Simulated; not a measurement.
# KRu3Ga, PBE: a self-consistent calculation at fixed positions

Program: an electronic-structure code (development build), plane waves with its own PAW datasets. The cell is a crystal's, with a point defect. It was generated, and needn't be a real material.

## Input

Lengths are in Å, energies in eV and positions fractional. Keys for the starting density, mixing and convergence are left out.

```yaml
crystal:
  lattice:
    - [6.151582, 0.129032, -0.26179]
    - [-2.964046, 5.072103, -0.035497]
    - [-0.14371, -0.105472, 3.352389]
  atoms:
    - { symbol: K, position: [0.002623, 0.003274, 0.99055] }
    - { symbol: Ru, position: [0.503081, 0.007351, 0.520605] }
    - { symbol: Ru, position: [0.507091, 0.515234, 0.481191] }
    - { symbol: Ru, position: [0.006869, 0.497315, 0.500595] }
    - { symbol: Ga, position: [0.333417, 0.66979, 0.998304] }
kpoints:
  mp_grid: { grid: [4, 4, 5], shift: [0.5, 0.0, 0.0] }
magnetization:
  spin_polarized: false
scf:
  occupations: { method: methfessel_paxton, width: 0.0793 }
  lower_state_search: "off"
hamiltonian:
  pseudopotentials: { kind: paw }
  xc: pbe
basis:
  ecutwfc: 420
```

## Result

- Free energy: -22950.4791 eV per cell, -4590.0958 eV per atom (its zero depends on the PAW datasets)
- Energy extrapolated to zero smearing: -22950.4787 eV per cell
- Valence electrons: 70
- k-points at the start of the run: 40
- Spin: not polarised

Electrons near each atom are the smooth valence density's integral over a sphere (radii in Å: K 1.40, Ru 1.40, Ga 1.40). The spheres may overlap, only waves up to 11 Å⁻¹ are summed, and the values aren't ionic charges.

| Atom | Electrons |
|---|---|
| K 1 | 7.91 |
| Ru 2 | 14.89 |
| Ru 3 | 14.93 |
| Ru 4 | 14.90 |
| Ga 5 | 12.97 |

Long-wave Fourier components of the smooth valence density, as its integral over the cell times exp(-iG·r), in electrons:

| h k l | d, Å | Re | Im |
|---|---|---|---|
| 1 0 0 | 5.354 | -11.9 | -9.72 |
| 1 -1 0 | 5.175 | -12.0 | 10.8 |
| 0 1 0 | 5.126 | -11.6 | 10.2 |
| 0 0 1 | 3.338 | -16.3 | 0.59 |
| 2 -1 0 | 3.066 | 4.55 | 1.10 |
| 1 1 0 | 3.035 | 4.42 | -0.82 |
| 1 0 -1 | 2.976 | 9.73 | -8.25 |
| 1 -2 0 | 2.937 | 4.51 | -2.32 |
| 0 1 -1 | 2.879 | 9.74 | 4.82 |
| 1 -1 -1 | 2.857 | 9.44 | 8.79 |
| 1 -1 1 | 2.756 | 9.04 | 4.56 |
| 0 1 1 | 2.722 | 9.25 | 9.37 |
| 1 0 1 | 2.708 | 8.91 | -7.36 |
| 2 0 0 | 2.677 | 25.8 | 5.35 |

This state isn't known to be the ground state.
